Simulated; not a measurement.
# RbCsCdSe2O6, a composed functional: a self-consistent calculation at fixed positions

Program: an electronic-structure code (development build), plane waves with its own PAW datasets. The cell is a crystal's, with a point defect. It was generated, and needn't be a real material.

## Input

Lengths are in Å, energies in eV and positions fractional. Keys for the starting density, mixing and convergence are left out.

```yaml
crystal:
  lattice:
    - [5.893608, -0.090402, 0.037657]
    - [-3.025094, 5.012363, -0.101026]
    - [-2.928079, 1.587952, 6.821189]
  atoms:
    - { symbol: Rb, position: [0.785845, 0.187985, 0.403474] }
    - { symbol: Cs, position: [0.213252, 0.796348, 0.607816] }
    - { symbol: Cd, position: [0.026205, 0.999305, 0.033557] }
    - { symbol: Se, position: [0.670538, 0.37704, 0.893359] }
    - { symbol: Se, position: [0.361254, 0.664441, 0.096252] }
    - { symbol: O, position: [0.769169, 0.258624, 0.781958] }
    - { symbol: O, position: [0.730402, 0.672161, 0.812881] }
    - { symbol: O, position: [0.304603, 0.25674, 0.789809] }
    - { symbol: O, position: [0.267581, 0.753256, 0.215713] }
    - { symbol: O, position: [0.718772, 0.772556, 0.174915] }
    - { symbol: O, position: [0.237052, 0.254098, 0.206536] }
kpoints:
  mp_grid: { grid: [4, 4, 3], shift: [0.5, 0.0, 0.5] }
magnetization:
  spin_polarized: false
scf:
  occupations: { method: fermi_dirac }
  lower_state_search: "off"
hamiltonian:
  pseudopotentials: { kind: paw }
  xc:
    exchange: { pbe: { weight: 1.0, kappa: 1.014, mu: 0.1248 } }
    correlation: lda
total_charge: -1
basis:
  ecutwfc: 420
```

## Result

- Free energy: -31435.2346 eV per cell, -2857.7486 eV per atom (its zero depends on the PAW datasets)
- Energy extrapolated to zero smearing: -31435.1701 eV per cell
- Valence electrons: 107
- k-points at the start of the run: 24
- Spin: not polarised

Electrons near each atom are the smooth valence density's integral over a sphere (radii in Å: Rb 1.40, Cs 1.40, Cd 1.40, Se 1.40, O 0.95). The spheres may overlap, only waves up to 11 Å⁻¹ are summed, and the values aren't ionic charges.

| Atom | Electrons |
|---|---|
| Rb 1 | 7.48 |
| Cs 2 | 6.77 |
| Cd 3 | 19.11 |
| Se 4 | 17.72 |
| Se 5 | 16.77 |
| O 6 | 5.81 |
| O 7 | 6.07 |
| O 8 | 5.68 |
| O 9 | 5.96 |
| O 10 | 5.77 |
| O 11 | 5.68 |

Long-wave Fourier components of the smooth valence density, as its integral over the cell times exp(-iG·r), in electrons:

| h k l | d, Å | Re | Im |
|---|---|---|---|
| 0 0 1 | 6.864 | 39.8 | -2.69 |
| 1 -1 -1 | 4.952 | -1.32 | 0.36 |
| 0 1 0 | 4.862 | 2.23 | 0.88 |
| 1 0 0 | 4.851 | 1.28 | -0.65 |
| 1 -1 0 | 4.647 | 8.66 | -2.47 |
| 1 0 -1 | 4.508 | 18.4 | 2.10 |
| 0 1 1 | 4.415 | 15.8 | -4.85 |
| 0 1 -1 | 3.633 | -15.9 | 12.7 |
| 1 -1 -2 | 3.587 | -15.7 | 6.65 |
| 1 0 1 | 3.575 | -15.6 | -4.06 |
| 0 0 2 | 3.432 | -1.02 | -5.51 |
| 1 -1 1 | 3.257 | 37.3 | -5.42 |
| 1 0 -2 | 3.188 | 40.3 | 3.97 |
| 0 1 2 | 3.120 | 38.3 | -6.07 |

This state isn't known to be the ground state.
